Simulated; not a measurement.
# Ru4Sr2, PBE: a self-consistent calculation at fixed positions

Program: an electronic-structure code (development build), plane waves with its own PAW datasets. The cell is a known structure type with other elements put in, then strained and with its atoms displaced. It was generated, and needn't be a real material.

## Input

Lengths are in Å, energies in eV and positions fractional. Keys for the starting density, mixing and convergence are left out.

```yaml
crystal:
  lattice:
    - [-0.043193, 3.901989, 3.932185]
    - [3.971124, 0.059371, 3.829622]
    - [3.92304, 3.751341, 0.107455]
  atoms:
    - { symbol: Ru, position: [0.621289, 0.621258, 0.635607] }
    - { symbol: Ru, position: [0.130054, 0.615689, 0.62646] }
    - { symbol: Ru, position: [0.622283, 0.614994, 0.140376] }
    - { symbol: Ru, position: [0.618071, 0.121512, 0.630695] }
    - { symbol: Sr, position: [0.017249, 0.989507, 0.99168] }
    - { symbol: Sr, position: [0.262106, 0.245337, 0.24412] }
kpoints:
  mp_grid: { grid: [4, 4, 4], shift: [0.5, 0.0, 0.5] }
magnetization:
  spin_polarized: false
scf:
  occupations: { method: fermi_dirac }
  lower_state_search: "off"
hamiltonian:
  pseudopotentials: { kind: paw }
  xc: pbe
basis:
  ecutwfc: 420
```

## Result

- Free energy: -30600.8539 eV per cell, -5100.1423 eV per atom (its zero depends on the PAW datasets)
- Energy extrapolated to zero smearing: -30600.6715 eV per cell
- Valence electrons: 84
- k-points at the start of the run: 32
- Spin: not polarised

Electrons near each atom are the smooth valence density's integral over a sphere (radii in Å: Ru 1.40, Sr 1.40). The spheres may overlap, only waves up to 11 Å⁻¹ are summed, and the values aren't ionic charges.

| Atom | Electrons |
|---|---|
| Ru 1 | 15.08 |
| Ru 2 | 15.08 |
| Ru 3 | 15.11 |
| Ru 4 | 15.10 |
| Sr 5 | 8.25 |
| Sr 6 | 8.26 |

Long-wave Fourier components of the smooth valence density, as its integral over the cell times exp(-iG·r), in electrons:

| h k l | d, Å | Re | Im |
|---|---|---|---|
| 1 0 0 | 4.576 | -12.7 | 9.31 |
| 1 1 1 | 4.509 | -10.5 | -11.4 |
| 0 1 0 | 4.410 | -11.9 | 10.3 |
| 0 0 1 | 4.338 | -10.6 | 11.4 |
| 0 1 1 | 3.968 | 0.61 | 0.28 |
| 1 1 0 | 3.823 | 0.40 | 0.07 |
| 1 0 1 | 3.792 | 0.98 | -0.14 |
| 1 -1 0 | 2.774 | 8.22 | -0.95 |
| 2 1 1 | 2.769 | 8.13 | 0.00 |
| 1 2 1 | 2.756 | 8.13 | 1.00 |
| 1 0 -1 | 2.750 | 8.06 | -0.44 |
| 1 1 2 | 2.710 | 8.10 | 2.13 |
| 0 1 -1 | 2.621 | 7.67 | -0.48 |
| 1 -1 -1 | 2.402 | 14.7 | 13.1 |

This state isn't known to be the ground state.
